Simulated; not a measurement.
# Zr2Cd4, r2SCAN: a self-consistent calculation at fixed positions

Program: an electronic-structure code (development build), plane waves with its own PAW datasets. The cell is a known structure type with other elements put in, at an estimated volume, with no exact symmetry. It was generated, and needn't be a real material.

## Input

Lengths are in Å, energies in eV and positions fractional. Keys for the starting density, mixing and convergence are left out.

```yaml
crystal:
  lattice:
    - [-0.00681599, 5.28779115, 0.01099987]
    - [6.51934407, -2.65230189, -0.00718763]
    - [2.82283502, -0.01617908, -6.00623244]
  atoms:
    - { symbol: Zr, position: [0.850853, 0.643407, 0.595929] }
    - { symbol: Zr, position: [0.111365, 0.35433, 0.372114] }
    - { symbol: Cd, position: [0.11027, 0.312007, 0.898178] }
    - { symbol: Cd, position: [0.847125, 0.709111, 0.103481] }
    - { symbol: Cd, position: [0.537289, 0.032347, 0.74437] }
    - { symbol: Cd, position: [0.460042, 0.970167, 0.256555] }
kpoints:
  mp_grid: { grid: [4, 3, 3], shift: [0.0, 0.0, 0.0] }
magnetization:
  spin_polarized: false
scf:
  occupations: { method: tetrahedron }
  lower_state_search: "off"
hamiltonian:
  pseudopotentials: { kind: paw }
  xc: r2scan
basis:
  ecutwfc: 500
```

## Result

- Free energy: -41458.1175 eV per cell, -6909.6862 eV per atom (its zero depends on the PAW datasets)
- Valence electrons: 104
- k-points at the start of the run: 19
- Spin: not polarised

Electrons near each atom are the smooth valence density's integral over a sphere (radii in Å: Zr 1.40, Cd 1.40). The spheres may overlap, only waves up to 11 Å⁻¹ are summed, and the values aren't ionic charges.

| Atom | Electrons |
|---|---|
| Zr 1 | 9.60 |
| Zr 2 | 9.59 |
| Cd 3 | 18.61 |
| Cd 4 | 18.61 |
| Cd 5 | 18.54 |
| Cd 6 | 18.54 |

Long-wave Fourier components of the smooth valence density, as its integral over the cell times exp(-iG·r), in electrons:

| h k l | d, Å | Re | Im |
|---|---|---|---|
| 0 0 1 | 6.005 | 12.4 | -1.65 |
| 0 1 0 | 5.896 | 11.8 | 0.39 |
| 0 1 1 | 5.551 | 15.9 | -0.94 |
| 1 -1 0 | 4.826 | -15.2 | 2.99 |
| 1 0 0 | 4.824 | 1.77 | 4.20 |
| 1 -1 -1 | 4.139 | 19.6 | 5.88 |
| 1 0 1 | 4.119 | 9.59 | 0.60 |
| 0 1 -1 | 3.524 | -18.0 | 0.26 |
| 1 0 -1 | 3.482 | 10.3 | 0.47 |
| 1 -1 1 | 3.472 | 2.44 | 0.66 |
| 0 1 2 | 3.304 | 3.18 | 0.34 |
| 1 -2 -1 | 3.300 | -9.49 | -5.28 |
| 1 1 1 | 3.288 | -16.3 | 1.16 |
| 0 2 1 | 3.249 | -8.45 | 4.89 |

This state isn't known to be the ground state.
